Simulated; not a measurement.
# Cu4EuBi2, PBE +U: a self-consistent calculation at fixed positions

Program: an electronic-structure code (development build), plane waves with its own PAW datasets. The cell is a known structure type with other elements put in, at an estimated volume. It was generated, and needn't be a real material.

## Input

Lengths are in Å, energies in eV and positions fractional. Keys for the starting density, mixing and convergence are left out.

```yaml
crystal:
  lattice:
    - [4.441089, 0.0, 0.0]
    - [-2.220544, 3.846102, 0.0]
    - [-2.220544, 1.282034, 8.194197]
  atoms:
    - { symbol: Cu, position: [0.4378, 0.5622, 0.3134] }
    - { symbol: Cu, position: [0.5622, 0.4378, 0.6866] }
    - { symbol: Cu, position: [0.1435, 0.8565, 0.4305] }
    - { symbol: Cu, position: [0.8565, 0.1435, 0.5695] }
    - { symbol: Eu, position: [0.0, 0.0, 0.0] }
    - { symbol: Bi, position: [0.2493, 0.7507, 0.7479] }
    - { symbol: Bi, position: [0.7507, 0.2493, 0.2521] }
kpoints:
  mp_grid: { grid: [5, 5, 3], shift: [0.5, 0.5, 0.5] }
magnetization:
  spin_polarized: false
scf:
  occupations: { method: fermi_dirac }
hamiltonian:
  pseudopotentials: { kind: paw }
  xc: pbe
  hubbard: { projectors: atomic, sites: [{ species: Eu, l: f, u_eff: 2.26 }] }
basis:
  ecutwfc: 420
```

## Result

- Free energy: -60052.8871 eV per cell, -8578.9839 eV per atom (its zero depends on the PAW datasets)
- Energy extrapolated to zero smearing: -60052.8156 eV per cell
- Valence electrons: 123
- k-points at the start of the run: 38 (the crystal's symmetry wasn't imposed)
- Spin: not polarised

Electrons near each atom are the smooth valence density's integral over a sphere (radii in Å: Cu 1.40, Eu 1.40, Bi 1.40). The spheres may overlap, only waves up to 11 Å⁻¹ are summed, and the values aren't ionic charges.

| Atom | Electrons |
|---|---|
| Cu 1 | 18.57 |
| Cu 2 | 18.57 |
| Cu 3 | 18.43 |
| Cu 4 | 18.43 |
| Eu 5 | 14.73 |
| Bi 6 | 13.09 |
| Bi 7 | 13.09 |

Eigenvalues of the Hubbard occupation matrices (for one spin):

- Eu 5 4f: 0.01 0.01 0.01 0.30 0.99 1.00 1.00

Long-wave Fourier components of the smooth valence density, as its integral over the cell times exp(-iG·r), in electrons:

| h k l | d, Å | Re | Im |
|---|---|---|---|
| 0 0 1 | 8.194 | -32.1 | 0.00 |
| 0 0 2 | 4.097 | -10.5 | 0.00 |
| 0 1 0 | 3.800 | 1.83 | 0.00 |
| 1 0 0 | 3.800 | 1.83 | 0.00 |
| 1 -1 -1 | 3.800 | 1.83 | 0.00 |
| 0 1 1 | 3.671 | 7.22 | 0.00 |
| 1 0 -1 | 3.671 | 7.22 | 0.00 |
| 1 -1 0 | 3.671 | 7.24 | 0.00 |
| 0 1 -1 | 3.260 | 0.71 | 0.00 |
| 1 0 1 | 3.260 | 0.71 | 0.00 |
| 1 -1 -2 | 3.260 | 0.70 | 0.00 |
| 0 1 2 | 3.029 | 15.0 | 0.00 |
| 1 0 -2 | 3.029 | 15.0 | 0.00 |
| 1 -1 1 | 3.029 | 15.0 | 0.00 |

This state isn't known to be the ground state.
